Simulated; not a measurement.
# Zn2Se2, PBE: a self-consistent calculation at fixed positions

Program: an electronic-structure code (development build), plane waves with its own PAW datasets. The cell matches entry 9008879 of the Crystallography Open Database, at 1.046 times its volume per atom.

## Input

Lengths are in Å, energies in eV and positions fractional. Keys for the starting density, mixing and convergence are left out.

```yaml
crystal:
  lattice:
    - [2.019721, 3.498258, 0.0]
    - [-2.019721, 3.498258, 0.0]
    - [0.0, 0.0, 6.627527]
  atoms:
    - { symbol: Zn, position: [0.33333, 0.33334, 0.0] }
    - { symbol: Zn, position: [0.66666, 0.66667, 0.5] }
    - { symbol: Se, position: [0.33333, 0.33334, 0.385] }
    - { symbol: Se, position: [0.66666, 0.66667, 0.885] }
kpoints:
  mp_grid: { grid: [5, 5, 3], shift: [0.0, 0.0, 0.0] }
magnetization:
  spin_polarized: false
scf:
  occupations: { method: fermi_dirac }
  lower_state_search: "off"
hamiltonian:
  pseudopotentials: { kind: paw }
  xc: pbe
basis:
  ecutwfc: 420
```

## Result

- Free energy: -17579.0106 eV per cell, -4394.7526 eV per atom (its zero depends on the PAW datasets)
- Energy extrapolated to zero smearing: -17579.0105 eV per cell
- Valence electrons: 56
- k-points at the start of the run: 10
- Spin: not polarised

Electrons near each atom are the smooth valence density's integral over a sphere (radii in Å: Zn 1.40, Se 1.40). The spheres may overlap, only waves up to 11 Å⁻¹ are summed, and the values aren't ionic charges.

| Atom | Electrons |
|---|---|
| Zn 1 | 11.26 |
| Zn 2 | 11.26 |
| Se 3 | 15.11 |
| Se 4 | 15.11 |

Long-wave Fourier components of the smooth valence density, as its integral over the cell times exp(-iG·r), in electrons:

| h k l | d, Å | Re | Im |
|---|---|---|---|
| 0 1 0 | 3.498 | -21.0 | 0.00 |
| 1 0 0 | 3.498 | -21.0 | 0.00 |
| 1 1 0 | 3.498 | -21.0 | 0.00 |
| 0 0 2 | 3.314 | 20.6 | 23.0 |
| 0 1 1 | 3.094 | -12.7 | -0.34 |
| 0 1 -1 | 3.094 | 12.7 | -0.34 |
| 1 0 1 | 3.094 | -12.7 | -0.34 |
| 1 0 -1 | 3.094 | 12.7 | -0.34 |
| 1 1 1 | 3.094 | 12.7 | 0.34 |
| 1 1 -1 | 3.094 | -12.7 | 0.34 |
| 0 1 2 | 2.406 | -8.52 | -9.15 |
| 0 1 -2 | 2.406 | -8.52 | 9.15 |
| 1 0 2 | 2.406 | -8.52 | -9.15 |
| 1 0 -2 | 2.406 | -8.52 | 9.15 |

This state isn't known to be the ground state.
